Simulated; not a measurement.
# Lu3SiGa2Cd3, PBE: a self-consistent calculation at fixed positions

Program: an electronic-structure code (development build), plane waves with its own PAW datasets. The cell is a known structure type with other elements put in, then strained and with its atoms displaced. It was generated, and needn't be a real material.

## Input

Lengths are in Å, energies in eV and positions fractional. Keys for the starting density, mixing and convergence are left out.

```yaml
crystal:
  lattice:
    - [3.703448, 6.42091, 0.039648]
    - [-3.688373, 6.412206, 0.048501]
    - [-0.005403, 0.031058, 4.494374]
  atoms:
    - { symbol: Lu, position: [0.574661, 0.430384, 0.489852] }
    - { symbol: Lu, position: [0.484675, 0.979625, 0.493779] }
    - { symbol: Lu, position: [0.995992, 0.55639, 0.528498] }
    - { symbol: Si, position: [0.98646, 0.993392, 0.512562] }
    - { symbol: Ga, position: [0.340334, 0.332873, 0.984426] }
    - { symbol: Ga, position: [0.672719, 0.654443, 0.028495] }
    - { symbol: Cd, position: [0.269957, 0.729056, 0.002572] }
    - { symbol: Cd, position: [0.759163, 0.973444, 0.987605] }
    - { symbol: Cd, position: [0.9982, 0.261654, 0.979877] }
kpoints:
  mp_grid: { grid: [3, 3, 4], shift: [0.0, 0.0, 0.5] }
magnetization:
  spin_polarized: false
scf:
  occupations: { method: fermi_dirac }
  lower_state_search: "off"
hamiltonian:
  pseudopotentials: { kind: paw }
  xc: pbe
basis:
  ecutwfc: 420
```

## Result

- Free energy: -77164.8863 eV per cell, -8573.8763 eV per atom (its zero depends on the PAW datasets)
- Energy extrapolated to zero smearing: -77164.8113 eV per cell
- Valence electrons: 165
- k-points at the start of the run: 18
- Spin: not polarised

Electrons near each atom are the smooth valence density's integral over a sphere (radii in Å: Lu 1.40, Si 1.40, Ga 1.40, Cd 1.40). The spheres may overlap, only waves up to 11 Å⁻¹ are summed, and the values aren't ionic charges.

| Atom | Electrons |
|---|---|
| Lu 1 | 22.75 |
| Lu 2 | 22.75 |
| Lu 3 | 22.77 |
| Si 4 | 3.02 |
| Ga 5 | 12.04 |
| Ga 6 | 12.16 |
| Cd 7 | 18.79 |
| Cd 8 | 18.84 |
| Cd 9 | 18.77 |

Long-wave Fourier components of the smooth valence density, as its integral over the cell times exp(-iG·r), in electrons:

| h k l | d, Å | Re | Im |
|---|---|---|---|
| 1 1 0 | 6.416 | -13.8 | 2.01 |
| 1 0 0 | 6.412 | -12.0 | 9.68 |
| 0 1 0 | 6.399 | -14.6 | 3.67 |
| 0 0 1 | 4.494 | 7.17 | 3.96 |
| 2 1 0 | 3.706 | -12.6 | -10.8 |
| 1 1 1 | 3.705 | 15.8 | -4.95 |
| 1 2 0 | 3.698 | -19.9 | 6.72 |
| 1 -1 0 | 3.696 | -15.6 | 10.8 |
| 0 1 1 | 3.693 | 18.2 | -0.05 |
| 1 0 1 | 3.688 | 20.8 | 0.81 |
| 1 0 -1 | 3.672 | 18.0 | -14.6 |
| 0 1 -1 | 3.662 | 12.7 | 2.17 |
| 1 1 -1 | 3.657 | 21.8 | 2.45 |
| 2 2 0 | 3.208 | 24.6 | -5.10 |

This state isn't known to be the ground state.
